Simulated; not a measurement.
# Bi2Fe2F4O4, PBE with spin-orbit coupling: a self-consistent calculation at fixed positions

Program: an electronic-structure code (development build), plane waves with its own PAW datasets. The cell is a known structure type with other elements put in, then strained and with its atoms displaced. It was generated, and needn't be a real material.

## Input

Lengths are in Å, energies in eV and positions fractional. Keys for the starting density, mixing and convergence are left out.

```yaml
crystal:
  lattice:
    - [-0.088348, 5.110151, -0.025811]
    - [5.858188, -2.661162, -0.13687]
    - [1.423632, 0.004253, -5.355487]
  atoms:
    - { symbol: Bi, position: [0.212004, 0.015806, 0.72407] }
    - { symbol: Bi, position: [0.829466, 0.016567, 0.254707] }
    - { symbol: Fe, position: [0.486228, 0.495478, 0.985034] }
    - { symbol: Fe, position: [0.010903, 0.501168, 0.525052] }
    - { symbol: F, position: [0.73379, 0.375318, 0.788678] }
    - { symbol: F, position: [0.354669, 0.612431, 0.675459] }
    - { symbol: F, position: [0.283381, 0.60242, 0.191023] }
    - { symbol: F, position: [0.64218, 0.382496, 0.320398] }
    - { symbol: O, position: [0.184924, 0.213068, 0.010785] }
    - { symbol: O, position: [0.9774, 0.791659, 0.472295] }
    - { symbol: O, position: [0.799743, 0.803795, 0.952811] }
    - { symbol: O, position: [0.988105, 0.202586, 0.551697] }
kpoints:
  mp_grid: { grid: [4, 3, 4], shift: [0.5, 0.0, 0.5] }
magnetization:
  noncollinear: true
  spin_orbit: true
scf:
  occupations: { method: fermi_dirac }
hamiltonian:
  pseudopotentials: { kind: paw_fr }
  xc: pbe
basis:
  ecutwfc: 420
```

## Result

- Free energy: -39336.1853 eV per cell, -3278.0154 eV per atom (its zero depends on the PAW datasets)
- Energy extrapolated to zero smearing: -39335.9936 eV per cell
- Valence electrons: 114
- k-points at the start of the run: 24
- Spin: spinor wavefunctions, with every site's spin moment under 0.01 μB

Electrons near each atom are the smooth valence density's integral over a sphere (radii in Å: Bi 1.40, Fe 1.40, F 0.96, O 0.95). The spheres may overlap, only waves up to 11 Å⁻¹ are summed, and the values aren't ionic charges.

| Atom | Electrons |
|---|---|
| Bi 1 | 12.90 |
| Bi 2 | 13.05 |
| Fe 3 | 16.37 |
| Fe 4 | 16.66 |
| F 5 | 6.73 |
| F 6 | 6.72 |
| F 7 | 6.68 |
| F 8 | 6.65 |
| O 9 | 5.81 |
| O 10 | 5.73 |
| O 11 | 5.65 |
| O 12 | 5.74 |

Long-wave Fourier components of the smooth valence density, as its integral over the cell times exp(-iG·r), in electrons:

| h k l | d, Å | Re | Im |
|---|---|---|---|
| 0 1 0 | 5.578 | -18.0 | -3.63 |
| 0 0 1 | 5.317 | -3.80 | 5.52 |
| 1 -1 0 | 4.711 | 14.5 | 3.61 |
| 1 0 0 | 4.580 | 12.3 | -1.63 |
| 0 1 1 | 4.540 | 0.20 | -2.98 |
| 1 -1 -1 | 3.732 | 15.4 | 4.22 |
| 1 0 1 | 3.709 | -15.5 | -0.37 |
| 0 1 -1 | 3.400 | -1.51 | 1.60 |
| 1 -1 1 | 3.350 | 40.5 | 1.30 |
| 1 0 -1 | 3.272 | -38.6 | -0.99 |
| 1 -2 0 | 3.061 | 17.9 | -3.00 |
| 1 -2 -1 | 2.956 | -33.0 | -0.47 |
| 1 1 0 | 2.954 | 19.2 | 1.62 |
| 1 1 1 | 2.880 | 29.7 | -2.92 |

A later search on this cell and these settings reached a state 177 meV per atom lower, so the state above isn't the ground state.
